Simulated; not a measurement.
# Y2P2O8, r2SCAN: a self-consistent calculation at fixed positions

Program: an electronic-structure code (development build), plane waves with its own PAW datasets. The cell is a known structure type with other elements put in, then strained and with its atoms displaced. It was generated, and needn't be a real material.

## Input

Lengths are in Å, energies in eV and positions fractional. Keys for the starting density, mixing and convergence are left out.

```yaml
crystal:
  lattice:
    - [-3.508221, 3.53748, 3.231719]
    - [3.483328, -3.382147, 3.03364]
    - [3.326774, 3.2007, -3.060999]
  atoms:
    - { symbol: "Y", position: [0.990572, 0.000106, 0.988349] }
    - { symbol: "Y", position: [0.762363, 0.241291, 0.510255] }
    - { symbol: P, position: [0.52181, 0.517401, 0.020534] }
    - { symbol: P, position: [0.237422, 0.756361, 0.497246] }
    - { symbol: O, position: [0.489683, 0.324491, 0.180667] }
    - { symbol: O, position: [0.071093, 0.382682, 0.341605] }
    - { symbol: O, position: [0.114577, 0.298251, 0.829202] }
    - { symbol: O, position: [0.049314, 0.729769, 0.668545] }
    - { symbol: O, position: [0.255655, 0.939115, 0.314966] }
    - { symbol: O, position: [0.717177, 0.530992, 0.837402] }
    - { symbol: O, position: [0.628499, 0.946456, 0.680636] }
    - { symbol: O, position: [0.690892, 0.868045, 0.171558] }
kpoints:
  mp_grid: { grid: [4, 4, 4], shift: [0.5, 0.0, 0.5] }
magnetization:
  spin_polarized: false
scf:
  occupations: { method: fermi_dirac }
  lower_state_search: "off"
hamiltonian:
  pseudopotentials: { kind: paw }
  xc: r2scan
total_charge: -1
basis:
  ecutwfc: 500
```

## Result

- Free energy: -13787.6688 eV per cell, -1148.9724 eV per atom (its zero depends on the PAW datasets)
- Energy extrapolated to zero smearing: -13787.6275 eV per cell
- Valence electrons: 81
- k-points at the start of the run: 32
- Spin: not polarised

Electrons near each atom are the smooth valence density's integral over a sphere (radii in Å: Y 1.40, P 1.39, O 0.95). The spheres may overlap, only waves up to 11 Å⁻¹ are summed, and the values aren't ionic charges.

| Atom | Electrons |
|---|---|
| Y 1 | 9.41 |
| Y 2 | 9.32 |
| P 3 | 7.19 |
| P 4 | 6.93 |
| O 5 | 5.91 |
| O 6 | 5.83 |
| O 7 | 5.82 |
| O 8 | 5.87 |
| O 9 | 5.88 |
| O 10 | 5.82 |
| O 11 | 5.82 |
| O 12 | 5.92 |

Long-wave Fourier components of the smooth valence density, as its integral over the cell times exp(-iG·r), in electrons:

| h k l | d, Å | Re | Im |
|---|---|---|---|
| 1 -1 0 | 4.915 | 0.80 | 1.43 |
| 1 0 0 | 4.700 | 7.31 | 6.50 |
| 0 0 1 | 4.660 | 0.24 | 0.64 |
| 1 0 -1 | 4.620 | 5.39 | -5.35 |
| 0 1 0 | 4.593 | 4.91 | -3.90 |
| 0 1 -1 | 4.472 | 3.79 | 3.92 |
| 1 -1 -1 | 3.401 | 24.0 | 0.58 |
| 1 -1 1 | 3.362 | 22.4 | -1.73 |
| 1 1 -1 | 3.130 | -0.45 | -0.17 |
| 2 -1 0 | 2.818 | -5.09 | 4.47 |
| 2 -1 -1 | 2.812 | -2.85 | -3.94 |
| 1 -2 0 | 2.749 | -6.27 | 5.00 |
| 1 0 1 | 2.714 | -6.22 | 6.96 |
| 1 -2 1 | 2.712 | -2.52 | -2.20 |

This state isn't known to be the ground state.
